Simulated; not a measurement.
# Cl8SbI3, r2SCAN: a self-consistent calculation at fixed positions

Program: an electronic-structure code (development build), plane waves with its own PAW datasets. The cell is strained, with displaced atoms. It was generated, and needn't be a real material.

## Input

Lengths are in Å, energies in eV and positions fractional. Keys for the starting density, mixing and convergence are left out.

```yaml
crystal:
  lattice:
    - [7.030826, 0.119199, 0.180525]
    - [1.151182, 7.06764, -0.128713]
    - [1.162499, -0.073934, 7.810678]
  atoms:
    - { symbol: Cl, position: [0.481183, 0.264465, 0.931316] }
    - { symbol: Cl, position: [0.506251, 0.766508, 0.085705] }
    - { symbol: Cl, position: [0.840342, 0.229494, 0.495177] }
    - { symbol: Cl, position: [0.144989, 0.791325, 0.499124] }
    - { symbol: Cl, position: [0.714728, 0.680225, 0.429896] }
    - { symbol: Cl, position: [0.301394, 0.289764, 0.559675] }
    - { symbol: Sb, position: [0.991385, 0.505619, 0.512258] }
    - { symbol: I, position: [0.995434, 0.007164, 0.006007] }
    - { symbol: I, position: [0.649619, 0.2386, 0.176554] }
    - { symbol: I, position: [0.314043, 0.765765, 0.819629] }
    - { symbol: Cl, position: [0.111951, 0.467401, 0.216025] }
    - { symbol: Cl, position: [0.900391, 0.534376, 0.791561] }
kpoints:
  mp_grid: { grid: [3, 3, 3], shift: [0.0, 0.0, 0.0] }
magnetization:
  spin_polarized: false
scf:
  occupations: { method: methfessel_paxton, width: 0.104 }
  lower_state_search: "off"
hamiltonian:
  pseudopotentials: { kind: paw }
  xc: r2scan
basis:
  ecutwfc: 500
```

## Result

- Free energy: -37756.6525 eV per cell, -3146.3877 eV per atom (its zero depends on the PAW datasets)
- Energy extrapolated to zero smearing: -37756.6525 eV per cell
- Valence electrons: 122
- k-points at the start of the run: 14
- Spin: not polarised

Electrons near each atom are the smooth valence density's integral over a sphere (radii in Å: Cl 1.28, Sb 1.40, I 1.40). The spheres may overlap, only waves up to 11 Å⁻¹ are summed, and the values aren't ionic charges.

| Atom | Electrons |
|---|---|
| Cl 1 | 6.11 |
| Cl 2 | 6.04 |
| Cl 3 | 6.20 |
| Cl 4 | 6.15 |
| Cl 5 | 6.25 |
| Cl 6 | 6.17 |
| Sb 7 | 13.29 |
| I 8 | 15.02 |
| I 9 | 14.92 |
| I 10 | 14.87 |
| Cl 11 | 6.24 |
| Cl 12 | 6.31 |

Long-wave Fourier components of the smooth valence density, as its integral over the cell times exp(-iG·r), in electrons:

| h k l | d, Å | Re | Im |
|---|---|---|---|
| 0 0 1 | 7.774 | 5.37 | -0.72 |
| 0 1 0 | 7.045 | -9.13 | -0.79 |
| 1 0 0 | 6.816 | 14.5 | -0.95 |
| 1 0 1 | 5.640 | 4.24 | 2.04 |
| 1 1 0 | 5.410 | 14.8 | 1.73 |
| 0 1 -1 | 5.313 | 43.7 | 0.09 |
| 0 1 1 | 5.132 | 7.68 | -1.82 |
| 1 0 -1 | 4.729 | -33.1 | -4.33 |
| 1 1 1 | 4.695 | 39.9 | 2.12 |
| 1 -1 0 | 4.509 | -24.0 | -4.93 |
| 1 1 -1 | 4.223 | 17.9 | 1.48 |
| 1 -1 1 | 4.159 | 12.6 | -0.02 |
| 0 0 2 | 3.887 | 19.7 | -2.37 |
| 1 -1 -1 | 3.685 | 8.11 | 4.26 |

This state isn't known to be the ground state.
